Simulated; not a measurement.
# O16Na7SrMn8, a composed functional +U: a self-consistent calculation at fixed positions

Program: an electronic-structure code (development build), plane waves with its own PAW datasets. The cell is a crystal's, with a point defect. It was generated, and needn't be a real material. It carries a charge of -2 e.

## Input

Lengths are in Å, energies in eV and positions fractional. Keys for the starting density, mixing and convergence are left out.

```yaml
crystal:
  lattice:
    - [3.579122, 0.096774, 5.457922]
    - [6.092826, -2.773796, -0.140917]
    - [6.212357, 8.55669, -0.008747]
  atoms:
    - { symbol: O, position: [0.789105, 0.106437, 0.368809] }
    - { symbol: O, position: [0.793149, 0.596944, 0.364346] }
    - { symbol: O, position: [0.783991, 0.372735, 0.618286] }
    - { symbol: O, position: [0.777815, 0.866368, 0.620841] }
    - { symbol: O, position: [0.800604, 0.117727, 0.873517] }
    - { symbol: O, position: [0.791549, 0.607535, 0.86665] }
    - { symbol: O, position: [0.792938, 0.348015, 0.119728] }
    - { symbol: O, position: [0.767915, 0.867351, 0.131593] }
    - { symbol: O, position: [0.193634, 0.135789, 0.883025] }
    - { symbol: O, position: [0.226704, 0.628922, 0.875372] }
    - { symbol: O, position: [0.20447, 0.382628, 0.142465] }
    - { symbol: O, position: [0.176249, 0.891863, 0.134876] }
    - { symbol: O, position: [0.202086, 0.140882, 0.377446] }
    - { symbol: O, position: [0.208572, 0.630323, 0.373129] }
    - { symbol: O, position: [0.206049, 0.38996, 0.622891] }
    - { symbol: O, position: [0.201639, 0.890601, 0.63251] }
    - { symbol: Na, position: [0.489888, 0.002273, 0.499183] }
    - { symbol: Na, position: [0.50605, 0.501235, 0.500386] }
    - { symbol: Na, position: [0.501274, 0.241132, 0.749137] }
    - { symbol: Na, position: [0.501048, 0.735724, 0.756488] }
    - { symbol: Na, position: [0.497596, 0.007771, 0.995428] }
    - { symbol: Na, position: [0.489418, 0.499639, 0.006004] }
    - { symbol: Sr, position: [0.491606, 0.231595, 0.246198] }
    - { symbol: Na, position: [0.503693, 0.740844, 0.255033] }
    - { symbol: Mn, position: [0.983836, 0.984938, 0.003934] }
    - { symbol: Mn, position: [0.024333, 0.479195, 0.995134] }
    - { symbol: Mn, position: [0.995742, 0.249478, 0.243333] }
    - { symbol: Mn, position: [0.001316, 0.751556, 0.246256] }
    - { symbol: Mn, position: [0.995785, 0.997969, 0.516123] }
    - { symbol: Mn, position: [0.992896, 0.521387, 0.495175] }
    - { symbol: Mn, position: [0.994891, 0.267476, 0.748951] }
    - { symbol: Mn, position: [0.014647, 0.735291, 0.74785] }
kpoints:
  mp_grid: { grid: [3, 3, 2], shift: [0.5, 0.5, 0.0] }
magnetization:
  spin_polarized: false
scf:
  occupations: { method: fermi_dirac, width: 0.0601 }
  lower_state_search: "off"
hamiltonian:
  pseudopotentials: { kind: paw }
  xc: { exchange: rpbe, correlation: pbe }
  hubbard:
    projectors: all-electron-ortho-atomic
    sites: [{ species: Mn, l: d, u: 3.02, j: 0.78 }]
total_charge: -2
basis:
  ecutwfc: 420
```

## Result

- Free energy: -54273.5402 eV per cell, -1696.0481 eV per atom (its zero depends on the PAW datasets)
- Energy extrapolated to zero smearing: -54273.4012 eV per cell
- Valence electrons: 291
- k-points at the start of the run: 10
- Spin: not polarised

Electrons near each atom are the smooth valence density's integral over a sphere (radii in Å: O 0.95, Na 1.40, Sr 1.40, Mn 1.40). The spheres may overlap, only waves up to 11 Å⁻¹ are summed, and the values aren't ionic charges.

| Atom | Electrons |
|---|---|
| O 1 | 5.65 |
| O 2 | 5.66 |
| O 3 | 5.64 |
| O 4 | 5.64 |
| O 5 | 5.68 |
| O 6 | 5.64 |
| O 7 | 5.68 |
| O 8 | 5.70 |
| O 9 | 5.65 |
| O 10 | 5.66 |
| O 11 | 5.74 |
| O 12 | 5.72 |
| O 13 | 5.69 |
| O 14 | 5.70 |
| O 15 | 5.67 |
| O 16 | 5.69 |
| Na 17 | 8.49 |
| Na 18 | 8.50 |
| Na 19 | 8.42 |
| Na 20 | 8.54 |
| Na 21 | 8.41 |
| Na 22 | 8.49 |
| Sr 23 | 8.46 |
| Na 24 | 8.52 |
| Mn 25 | 14.92 |
| Mn 26 | 14.56 |
| Mn 27 | 14.92 |
| Mn 28 | 15.09 |
| Mn 29 | 14.74 |
| Mn 30 | 14.82 |
| Mn 31 | 14.76 |
| Mn 32 | 14.72 |

Eigenvalues of the Hubbard occupation matrices (for one spin):

- Mn 25 3d: 0.16 0.31 0.45 0.86 0.99
- Mn 26 3d: 0.13 0.26 0.54 0.88 0.98
- Mn 27 3d: 0.15 0.31 0.41 0.90 0.99
- Mn 28 3d: 0.16 0.32 0.47 0.84 0.99
- Mn 29 3d: 0.14 0.30 0.44 0.89 0.99
- Mn 30 3d: 0.15 0.31 0.40 0.89 0.99
- Mn 31 3d: 0.17 0.31 0.34 0.92 0.98
- Mn 32 3d: 0.14 0.30 0.50 0.85 0.98

Long-wave Fourier components of the smooth valence density, as the integral over the cell of the density times exp(-iG·r), in electrons:

| h k l | d, Å | Re | Im |
|---|---|---|---|
| 0 0 1 | 9.957 | 0.41 | -0.70 |
| 0 1 0 | 5.885 | -2.54 | -0.24 |
| 1 1 1 | 5.522 | 2.46 | 2.84 |
| 1 0 0 | 5.519 | 65.2 | -0.28 |
| 1 0 1 | 5.518 | 1.67 | -2.00 |
| 1 1 0 | 5.386 | -0.34 | 3.27 |
| 0 1 1 | 5.179 | 0.74 | -6.16 |
| 0 0 2 | 4.978 | -2.51 | -3.00 |
| 0 1 -1 | 4.960 | 1.03 | -1.05 |
| 1 1 2 | 4.415 | 3.89 | -0.22 |
| 1 0 -1 | 4.344 | -0.14 | -0.72 |
| 1 0 2 | 4.343 | -0.86 | -3.53 |
| 1 1 -1 | 4.214 | 1.01 | 0.58 |
| 0 1 2 | 3.897 | 1.29 | -6.90 |

This state isn't known to be the ground state. Spin polarisation was switched off, and a magnetic state may lie much lower.
